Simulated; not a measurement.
# O3AlLa, BLYP: a self-consistent calculation at fixed positions

Program: an electronic-structure code (development build), plane waves with its own PAW datasets. The cell is strained, with displaced atoms. It was generated, and needn't be a real material.

## Input

Lengths are in Å, energies in eV and positions fractional. Keys for the starting density, mixing and convergence are left out.

```yaml
crystal:
  lattice:
    - [3.713328, 0.001084, 0.006369]
    - [0.001084, 3.746296, -0.014333]
    - [0.006369, -0.014333, 3.718411]
  atoms:
    - { symbol: O, position: [0.50737, 0.01163, 0.020631] }
    - { symbol: O, position: [0.994836, 0.519851, 0.016707] }
    - { symbol: O, position: [0.014513, 0.002882, 0.495077] }
    - { symbol: Al, position: [0.017587, 0.989514, 0.016542] }
    - { symbol: La, position: [0.502321, 0.510732, 0.494781] }
kpoints:
  mp_grid: { grid: [5, 5, 5], shift: [0.0, 0.5, 0.5] }
magnetization:
  spin_polarized: false
scf:
  occupations: { method: fermi_dirac, width: 0.0184 }
  lower_state_search: "off"
hamiltonian:
  pseudopotentials: { kind: paw }
  xc: blyp
basis:
  ecutwfc: 420
```

## Result

- Free energy: -8526.5180 eV per cell, -1705.3036 eV per atom (its zero depends on the PAW datasets)
- Energy extrapolated to zero smearing: -8526.5180 eV per cell
- Valence electrons: 32
- k-points at the start of the run: 63
- Spin: not polarised

Electrons near each atom are the smooth valence density's integral over a sphere (radii in Å: O 0.95, Al 1.40, La 1.40). The spheres may overlap, only waves up to 11 Å⁻¹ are summed, and the values aren't ionic charges.

| Atom | Electrons |
|---|---|
| O 1 | 5.88 |
| O 2 | 5.88 |
| O 3 | 5.88 |
| Al 4 | 4.62 |
| La 5 | 8.26 |

Long-wave Fourier components of the smooth valence density, as the integral over the cell of the density times exp(-iG·r), in electrons:

| h k l | d, Å | Re | Im |
|---|---|---|---|
| 0 1 0 | 3.746 | 0.56 | 0.62 |
| 0 0 1 | 3.718 | 0.47 | -1.65 |
| 1 0 0 | 3.713 | 0.52 | -0.09 |
| 0 1 -1 | 2.649 | -0.76 | 0.28 |
| 1 1 0 | 2.638 | -0.74 | 0.17 |
| 1 -1 0 | 2.636 | -0.72 | -0.98 |
| 1 0 1 | 2.632 | -0.71 | 0.67 |
| 0 1 1 | 2.629 | -0.75 | -0.06 |
| 1 0 -1 | 2.623 | -0.78 | 0.59 |
| 1 -1 1 | 2.159 | -12.2 | 0.11 |
| 1 1 -1 | 2.155 | -12.1 | 0.64 |
| 1 1 1 | 2.148 | -11.9 | 1.87 |
| 1 -1 -1 | 2.143 | -11.9 | -1.11 |
| 0 2 0 | 1.873 | 9.25 | -1.36 |

This state isn't known to be the ground state.
